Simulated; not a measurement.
# GaAs, r2SCAN0: a self-consistent calculation at fixed positions

Program: an electronic-structure code (development build), plane waves with its own PAW datasets. The cell is a known structure type with other elements put in, at an estimated volume. It was generated, and needn't be a real material.

## Input

Lengths are in Å, energies in eV and positions fractional. Keys for the starting density, mixing and convergence are left out.

```yaml
crystal:
  lattice:
    - [0.0, 2.809544, 2.809544]
    - [2.809544, 0.0, 2.809544]
    - [2.809544, 2.809544, 0.0]
  atoms:
    - { symbol: Ga, position: [0.0, 0.0, 0.0] }
    - { symbol: As, position: [0.25, 0.25, 0.25] }
kpoints:
  mp_grid: { grid: [3, 3, 3], shift: [0, 0, 0] }
magnetization:
  spin_polarized: false
scf:
  occupations: { method: gaussian, width: 0.0471 }
hamiltonian:
  pseudopotentials: { kind: paw }
  xc: r2scan0
basis:
  ecutwfc: 500
```

## Result

The hybrid ran on the mesh above. Its free energy and density were then corrected to a 6×6×6 mesh, by adding the change that an r2SCAN run showed between the two meshes.

- Free energy: -8653.8716 eV per cell, -4326.9358 eV per atom (its zero depends on the PAW datasets)
- Valence electrons: 28
- k-points at the start of the run: 4
- Spin: not polarised

Electrons near each atom are the smooth valence density's integral over a sphere (radii in Å: Ga 1.40, As 1.40). The spheres may overlap, only waves up to 11 Å⁻¹ are summed, and the values aren't ionic charges.

| Atom | Electrons |
|---|---|
| Ga 1 | 12.15 |
| As 2 | 14.31 |

Long-wave Fourier components of the smooth valence density, as its integral over the cell times exp(-iG·r), in electrons:

| h k l | d, Å | Re | Im |
|---|---|---|---|
| 0 0 1 | 3.244 | 9.45 | -10.6 |
| 0 1 0 | 3.244 | 9.45 | -10.6 |
| 1 0 0 | 3.244 | 9.45 | -10.6 |
| 1 1 1 | 3.244 | 9.45 | 10.6 |
| 0 1 1 | 2.809 | -0.89 | 0.00 |
| 1 0 1 | 2.809 | -0.89 | 0.00 |
| 1 1 0 | 2.809 | -0.89 | 0.00 |
| 1 2 1 | 1.987 | 14.0 | 0.00 |
| 2 1 1 | 1.987 | 14.0 | 0.00 |
| 0 1 -1 | 1.987 | 14.0 | 0.00 |
| 1 0 -1 | 1.987 | 14.0 | 0.00 |
| 1 1 2 | 1.987 | 14.0 | 0.00 |
| 1 -1 0 | 1.987 | 14.0 | 0.00 |
| 0 1 2 | 1.694 | 6.01 | 5.87 |

This state isn't known to be the ground state.
